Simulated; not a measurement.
# Ge4Si2, a composed functional: a self-consistent calculation at fixed positions

Program: an electronic-structure code (development build), plane waves with its own PAW datasets. The cell is a known structure type with other elements put in, at an estimated volume. It was generated, and needn't be a real material.

## Input

Lengths are in Å, energies in eV and positions fractional. Keys for the starting density, mixing and convergence are left out.

```yaml
crystal:
  lattice:
    - [3.730596, 0.0, 0.0]
    - [1.865298, -7.371503, 0.0]
    - [0.0, 0.0, -3.702341]
  atoms:
    - { symbol: Ge, position: [0.75, 0.5, 0.75] }
    - { symbol: Ge, position: [0.25, 0.5, 0.25] }
    - { symbol: Si, position: [0.106, 0.788, 0.75] }
    - { symbol: Si, position: [0.894, 0.212, 0.25] }
    - { symbol: Ge, position: [0.441, 0.118, 0.75] }
    - { symbol: Ge, position: [0.559, 0.882, 0.25] }
kpoints:
  mp_grid: { grid: [3, 2, 3], shift: [0, 0, 0] }
magnetization:
  spin_polarized: false
scf:
  occupations: { method: fermi_dirac }
hamiltonian:
  pseudopotentials: { kind: paw }
  xc: { exchange: pbesol, correlation: pbesol, exx: { coeff: 0.446 } }
basis:
  ecutwfc: 420
```

## Result

The hybrid ran on the mesh above. Its free energy and density were then corrected to a 5×3×5 mesh, by adding the change that a PBEsol run showed between the two meshes.

- Free energy: -18360.7164 eV per cell, -3060.1194 eV per atom (its zero depends on the PAW datasets)
- Valence electrons: 64
- k-points at the start of the run: 8
- Spin: not polarised

Electrons near each atom are the smooth valence density's integral over a sphere (radii in Å: Ge 1.40, Si 1.40). The spheres may overlap, only waves up to 11 Å⁻¹ are summed, and the values aren't ionic charges.

| Atom | Electrons |
|---|---|
| Ge 1 | 13.00 |
| Ge 2 | 13.00 |
| Si 3 | 3.09 |
| Si 4 | 3.09 |
| Ge 5 | 12.96 |
| Ge 6 | 12.96 |

Long-wave Fourier components of the smooth valence density, as its integral over the cell times exp(-iG·r), in electrons:

| h k l | d, Å | Re | Im |
|---|---|---|---|
| 0 1 0 | 7.372 | -5.29 | 0.00 |
| 0 2 0 | 3.686 | 20.4 | 0.00 |
| 1 0 0 | 3.617 | -17.3 | 0.00 |
| 1 1 0 | 3.617 | -17.3 | 0.00 |
| 0 1 1 | 3.308 | 11.2 | 0.00 |
| 0 1 -1 | 3.308 | -11.2 | 0.00 |
| 1 2 0 | 2.971 | -9.34 | 0.00 |
| 1 -1 0 | 2.971 | -9.34 | 0.00 |
| 0 2 1 | 2.612 | 17.1 | 0.00 |
| 0 2 -1 | 2.612 | -17.1 | 0.00 |
| 1 0 1 | 2.587 | -10.5 | 0.00 |
| 1 0 -1 | 2.587 | 10.5 | 0.00 |
| 1 1 1 | 2.587 | 10.6 | 0.00 |
| 1 1 -1 | 2.587 | -10.6 | 0.00 |

This state isn't known to be the ground state.
